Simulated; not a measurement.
# Rh3LuB, r2SCAN: a self-consistent calculation at fixed positions

Program: an electronic-structure code (development build), plane waves with its own PAW datasets. The cell is strained, with displaced atoms. It was generated, and needn't be a real material.

## Input

Lengths are in Å, energies in eV and positions fractional. Keys for the starting density, mixing and convergence are left out.

```yaml
crystal:
  lattice:
    - [4.225549, -0.00353, 0.084747]
    - [-0.00353, 4.136889, -0.004819]
    - [0.084747, -0.004819, 4.104577]
  atoms:
    - { symbol: Rh, position: [0.020971, 0.443801, 0.469134] }
    - { symbol: Rh, position: [0.500438, 0.971561, 0.467216] }
    - { symbol: Rh, position: [0.412837, 0.492107, 0.046383] }
    - { symbol: Lu, position: [0.978626, 0.983825, 0.991728] }
    - { symbol: B, position: [0.502443, 0.533272, 0.527872] }
kpoints:
  mp_grid: { grid: [4, 4, 5], shift: [0.0, 0.0, 0.0] }
magnetization:
  spin_polarized: false
scf:
  occupations: { method: fermi_dirac, width: 0.0454 }
  lower_state_search: "off"
hamiltonian:
  pseudopotentials: { kind: paw }
  xc: r2scan
basis:
  ecutwfc: 500
```

## Result

- Free energy: -34148.6407 eV per cell, -6829.7281 eV per atom (its zero depends on the PAW datasets)
- Energy extrapolated to zero smearing: -34148.6275 eV per cell
- Valence electrons: 79
- k-points at the start of the run: 42
- Spin: not polarised

Electrons near each atom are the smooth valence density's integral over a sphere (radii in Å: Rh 1.40, Lu 1.40, B 1.15). The spheres may overlap, only waves up to 11 Å⁻¹ are summed, and the values aren't ionic charges.

| Atom | Electrons |
|---|---|
| Rh 1 | 16.63 |
| Rh 2 | 16.68 |
| Rh 3 | 16.74 |
| Lu 4 | 23.01 |
| B 5 | 3.61 |

Long-wave Fourier components of the smooth valence density, as its integral over the cell times exp(-iG·r), in electrons:

| h k l | d, Å | Re | Im |
|---|---|---|---|
| 1 0 0 | 4.223 | 6.52 | -5.94 |
| 0 1 0 | 4.137 | 5.44 | -0.41 |
| 0 0 1 | 4.102 | 4.85 | -7.65 |
| 1 0 1 | 3.004 | 7.62 | 1.68 |
| 1 -1 0 | 2.958 | 7.83 | 12.8 |
| 1 1 0 | 2.953 | 5.83 | 5.40 |
| 0 1 -1 | 2.916 | 8.15 | -0.81 |
| 0 1 1 | 2.909 | 6.93 | 6.05 |
| 1 0 -1 | 2.884 | 11.4 | -4.98 |
| 1 -1 1 | 2.434 | 39.5 | 0.65 |
| 1 1 1 | 2.428 | 37.7 | 13.9 |
| 1 1 -1 | 2.367 | 35.6 | 9.28 |
| 1 -1 -1 | 2.365 | 34.0 | -3.13 |
| 2 0 0 | 2.111 | 30.9 | 7.93 |

This state isn't known to be the ground state.
